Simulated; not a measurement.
# Ag2Sn2Sr, a composed functional: a self-consistent calculation at fixed positions

Program: an electronic-structure code (development build), plane waves with its own PAW datasets. The cell is a known structure type with other elements put in, then strained and with its atoms displaced. It was generated, and needn't be a real material.

## Input

Lengths are in Å, energies in eV and positions fractional. Keys for the starting density, mixing and convergence are left out.

```yaml
crystal:
  lattice:
    - [0.033782, 4.81158, 0.039798]
    - [4.698633, 0.033782, 0.046639]
    - [2.307343, 2.372452, -5.81824]
  atoms:
    - { symbol: Ag, position: [0.754808, 0.258366, 0.497722] }
    - { symbol: Ag, position: [0.26798, 0.753536, 0.495505] }
    - { symbol: Sn, position: [0.391455, 0.37328, 0.22551] }
    - { symbol: Sn, position: [0.619673, 0.598808, 0.776583] }
    - { symbol: Sr, position: [0.013699, 0.008967, 0.996412] }
kpoints:
  mp_grid: { grid: [4, 4, 3], shift: [0.5, 0.0, 0.5] }
magnetization:
  spin_polarized: false
scf:
  occupations: { method: cold, width: 0.2395 }
  lower_state_search: "off"
hamiltonian:
  pseudopotentials: { kind: paw }
  xc: { exchange: r2scan, correlation: pbe }
basis:
  ecutwfc: 500
```

## Result

- Free energy: -30839.9548 eV per cell, -6167.9910 eV per atom (its zero depends on the PAW datasets)
- Energy extrapolated to zero smearing: -30839.9558 eV per cell
- Valence electrons: 76
- k-points at the start of the run: 24
- Spin: not polarised

Electrons near each atom are the smooth valence density's integral over a sphere (radii in Å: Ag 1.40, Sn 1.40, Sr 1.40). The spheres may overlap, only waves up to 11 Å⁻¹ are summed, and the values aren't ionic charges.

| Atom | Electrons |
|---|---|
| Ag 1 | 18.03 |
| Ag 2 | 18.03 |
| Sn 3 | 12.34 |
| Sn 4 | 12.34 |
| Sr 5 | 7.97 |

Long-wave Fourier components of the smooth valence density, as its integral over the cell times exp(-iG·r), in electrons:

| h k l | d, Å | Re | Im |
|---|---|---|---|
| 0 0 1 | 5.860 | -22.3 | -0.57 |
| 1 0 0 | 4.477 | -10.8 | 0.09 |
| 1 0 1 | 4.425 | -8.75 | 0.21 |
| 0 1 0 | 4.391 | -9.99 | -1.76 |
| 0 1 1 | 4.331 | -8.90 | -1.54 |
| 1 1 1 | 3.385 | -4.22 | 2.61 |
| 1 -1 0 | 3.338 | -4.36 | -1.40 |
| 1 0 -1 | 3.058 | 14.6 | -0.87 |
| 0 1 -1 | 3.033 | 13.4 | 0.42 |
| 1 0 2 | 3.008 | 12.2 | -0.56 |
| 0 1 2 | 2.975 | 12.1 | 0.56 |
| 1 1 0 | 2.964 | 31.7 | -3.25 |
| 0 0 2 | 2.930 | 14.1 | 1.46 |
| 1 -1 1 | 2.903 | 31.7 | -0.69 |

This state isn't known to be the ground state.
